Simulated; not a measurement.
# Rb4P4Na2In2, PBE: a self-consistent calculation at fixed positions

Program: an electronic-structure code (development build), plane waves with its own PAW datasets. The cell is a known structure type with other elements put in, then strained and with its atoms displaced. It was generated, and needn't be a real material.

## Input

Lengths are in Å, energies in eV and positions fractional. Keys for the starting density, mixing and convergence are left out.

```yaml
crystal:
  lattice:
    - [0.059702, 0.15542, 6.942681]
    - [6.825081, 0.0162, 0.059897]
    - [3.400837, 7.633743, -3.266724]
  atoms:
    - { symbol: Rb, position: [0.801861, 0.404424, 0.64016] }
    - { symbol: Rb, position: [0.159122, 0.580104, 0.31349] }
    - { symbol: Rb, position: [0.702657, 0.058677, 0.352212] }
    - { symbol: Rb, position: [0.34888, 0.916812, 0.672234] }
    - { symbol: P, position: [0.596283, 0.565844, 0.170652] }
    - { symbol: P, position: [0.360648, 0.399354, 0.77505] }
    - { symbol: P, position: [0.931106, 0.795642, 0.799989] }
    - { symbol: P, position: [0.059125, 0.214949, 0.195538] }
    - { symbol: Na, position: [0.27862, 0.943177, 0.053291] }
    - { symbol: Na, position: [0.750773, 0.019247, 0.007388] }
    - { symbol: In, position: [0.745175, 0.485135, 0.99385] }
    - { symbol: In, position: [0.2573, 0.502912, 0.995669] }
kpoints:
  mp_grid: { grid: [3, 3, 3], shift: [0.5, 0.0, 0.5] }
magnetization:
  spin_polarized: false
scf:
  occupations: { method: cold, width: 0.0481 }
  lower_state_search: "off"
hamiltonian:
  pseudopotentials: { kind: paw }
  xc: pbe
basis:
  ecutwfc: 420
```

## Result

- Free energy: -30264.0719 eV per cell, -2522.0060 eV per atom (its zero depends on the PAW datasets)
- Energy extrapolated to zero smearing: -30264.0719 eV per cell
- Valence electrons: 100
- k-points at the start of the run: 14
- Spin: not polarised

Electrons near each atom are the smooth valence density's integral over a sphere (radii in Å: Rb 1.40, P 1.39, Na 1.40, In 1.40). The spheres may overlap, only waves up to 11 Å⁻¹ are summed, and the values aren't ionic charges.

| Atom | Electrons |
|---|---|
| Rb 1 | 7.46 |
| Rb 2 | 7.49 |
| Rb 3 | 7.49 |
| Rb 4 | 7.48 |
| P 5 | 4.57 |
| P 6 | 4.28 |
| P 7 | 4.32 |
| P 8 | 4.43 |
| Na 9 | 8.26 |
| Na 10 | 8.27 |
| In 11 | 11.61 |
| In 12 | 11.55 |

Long-wave Fourier components of the smooth valence density, as its integral over the cell times exp(-iG·r), in electrons:

| h k l | d, Å | Re | Im |
|---|---|---|---|
| 0 0 1 | 7.697 | 29.4 | -2.24 |
| 1 0 0 | 6.434 | -0.70 | 1.30 |
| 0 1 1 | 6.248 | -11.2 | 0.30 |
| 0 1 0 | 6.229 | -11.0 | 0.53 |
| 1 0 -1 | 6.220 | -1.17 | 0.99 |
| 1 1 0 | 4.907 | 6.52 | 0.87 |
| 1 -1 -1 | 4.823 | -5.18 | -0.39 |
| 1 0 1 | 4.217 | -2.17 | -4.15 |
| 1 1 1 | 4.205 | 9.56 | -0.79 |
| 1 -1 0 | 4.140 | -13.3 | 2.80 |
| 0 1 2 | 4.110 | -4.23 | -3.30 |
| 0 1 -1 | 4.093 | -5.38 | 3.82 |
| 1 1 -1 | 4.074 | -2.31 | 1.15 |
| 1 0 -2 | 4.040 | 0.67 | 2.42 |

This state isn't known to be the ground state.
